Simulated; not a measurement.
# Pu2Sb2, PBE: a self-consistent calculation at fixed positions

Program: an electronic-structure code (development build), plane waves with its own PAW datasets. The cell matches entry 1537951 of the Crystallography Open Database, at 1.012 times its volume per atom.

## Input

Lengths are in Å, energies in eV and positions fractional. Keys for the starting density, mixing and convergence are left out.

```yaml
crystal:
  lattice:
    - [3.12452555, 3.12452555, 6.2490511]
    - [6.2490511, 3.12452555, 3.12452555]
    - [3.12452555, 6.2490511, 3.12452555]
  atoms:
    - { symbol: Pu, position: [0.0, 0.0, 0.0], spin: 5.0 }
    - { symbol: Pu, position: [0.5, 0.5, 0.5], spin: -5.0 }
    - { symbol: Sb, position: [0.25, 0.25, 0.25] }
    - { symbol: Sb, position: [0.75, 0.75, 0.75] }
kpoints:
  mp_grid: { grid: [5, 5, 5], shift: [0.5, 0.5, 0.5] }
magnetization:
  spin_polarized: true
scf:
  occupations: { method: fermi_dirac, width: 0.0548 }
hamiltonian:
  pseudopotentials: { kind: paw }
  xc: pbe
basis:
  ecutwfc: 420
```

## Result

- Free energy: -43115.2043 eV per cell, -10778.8011 eV per atom (its zero depends on the PAW datasets)
- Energy extrapolated to zero smearing: -43115.1365 eV per cell
- Valence electrons: 62
- k-points at the start of the run: 19
- Spin: collinear
- Total spin moment of the cell: about 0.0 μB

Electrons near each atom are the smooth valence density's integral over a sphere (radii in Å: Pu 1.40, Sb 1.40). The spheres may overlap, only waves up to 11 Å⁻¹ are summed, and the values aren't ionic charges. The spin moments are the program's own, from other spheres that don't overlap.

| Atom | Electrons | Spin moment, μB |
|---|---|---|
| Pu 1 | 13.24 | 5.05 |
| Pu 2 | 13.24 | -5.05 |
| Sb 3 | 13.30 | 0.00 |
| Sb 4 | 13.30 | 0.00 |

Long-wave Fourier components of the smooth valence density, as the integral over the cell of the density times exp(-iG·r), in electrons:

| h k l | d, Å | Re | Im |
|---|---|---|---|
| 2 2 2 | 3.608 | -2.20 | 0.00 |
| 1 0 1 | 3.608 | -2.19 | 0.00 |
| 1 1 0 | 3.608 | -2.19 | 0.00 |
| 0 1 1 | 3.608 | -2.19 | 0.00 |
| 1 1 2 | 3.124 | 34.0 | 0.00 |
| 1 2 1 | 3.124 | 34.0 | 0.00 |
| 2 1 1 | 3.124 | 34.0 | 0.00 |
| 3 2 3 | 2.209 | 22.1 | 0.00 |
| 0 1 -1 | 2.209 | 22.1 | 0.00 |
| 1 0 -1 | 2.209 | 22.1 | 0.00 |
| 1 -1 0 | 2.209 | 22.1 | 0.00 |
| 2 3 3 | 2.209 | 22.1 | 0.00 |
| 3 3 2 | 2.209 | 22.1 | 0.00 |
| 3 1 2 | 1.884 | -4.64 | 0.00 |

This state isn't known to be the ground state. An open f shell has many self-consistent states, and a run often ends in a higher one.
